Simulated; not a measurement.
# InO, r2SCANh: a self-consistent calculation at fixed positions

Program: an electronic-structure code (development build), plane waves with its own PAW datasets. The cell is a known structure type with other elements put in, then strained and with its atoms displaced. It was generated, and needn't be a real material.

## Input

Lengths are in Å, energies in eV and positions fractional. Keys for the starting density, mixing and convergence are left out.

```yaml
crystal:
  lattice:
    - [2.9609, -0.000659, -0.020556]
    - [-0.000659, 2.942264, -0.021603]
    - [-0.020556, -0.021603, 2.980222]
  atoms:
    - { symbol: In, position: [0.543137, 0.393777, 0.417075] }
    - { symbol: O, position: [0.04853, 0.91288, 0.044763] }
kpoints:
  mp_grid: { grid: [4, 4, 4], shift: [0, 0, 0] }
magnetization:
  spin_polarized: false
scf:
  occupations: { method: fermi_dirac }
hamiltonian:
  pseudopotentials: { kind: paw }
  xc: r2scanh
basis:
  ecutwfc: 500
```

## Result

The hybrid ran on the mesh above. Its free energy and density were then corrected to a 6×6×6 mesh, by adding the change that an r2SCAN run showed between the two meshes.

- Free energy: -6178.4001 eV per cell, -3089.2000 eV per atom (its zero depends on the PAW datasets)
- Valence electrons: 19
- k-points at the start of the run: 36
- Spin: not polarised

Electrons near each atom are the smooth valence density's integral over a sphere (radii in Å: In 1.40, O 0.95). The spheres may overlap, only waves up to 11 Å⁻¹ are summed, and the values aren't ionic charges.

| Atom | Electrons |
|---|---|
| In 1 | 11.45 |
| O 2 | 5.62 |

Long-wave Fourier components of the smooth valence density, as its integral over the cell times exp(-iG·r), in electrons:

| h k l | d, Å | Re | Im |
|---|---|---|---|
| 0 0 1 | 2.980 | -2.20 | -4.92 |
| 1 0 0 | 2.961 | -2.90 | 0.65 |
| 0 1 0 | 2.942 | -2.01 | -2.25 |
| 1 0 -1 | 2.115 | 6.90 | -3.75 |
| 0 1 -1 | 2.109 | 7.29 | 3.15 |
| 1 -1 0 | 2.087 | 5.12 | -6.52 |
| 1 1 0 | 2.086 | 7.80 | 2.73 |
| 1 0 1 | 2.086 | 7.59 | -0.53 |
| 0 1 1 | 2.078 | 4.96 | 5.52 |
| 1 1 -1 | 1.725 | -1.77 | 1.63 |
| 1 -1 1 | 1.710 | -2.46 | -0.55 |
| 1 -1 -1 | 1.709 | 1.51 | 2.49 |
| 1 1 1 | 1.693 | 0.01 | -3.01 |
| 0 0 2 | 1.490 | 2.86 | 1.54 |

This state isn't known to be the ground state.
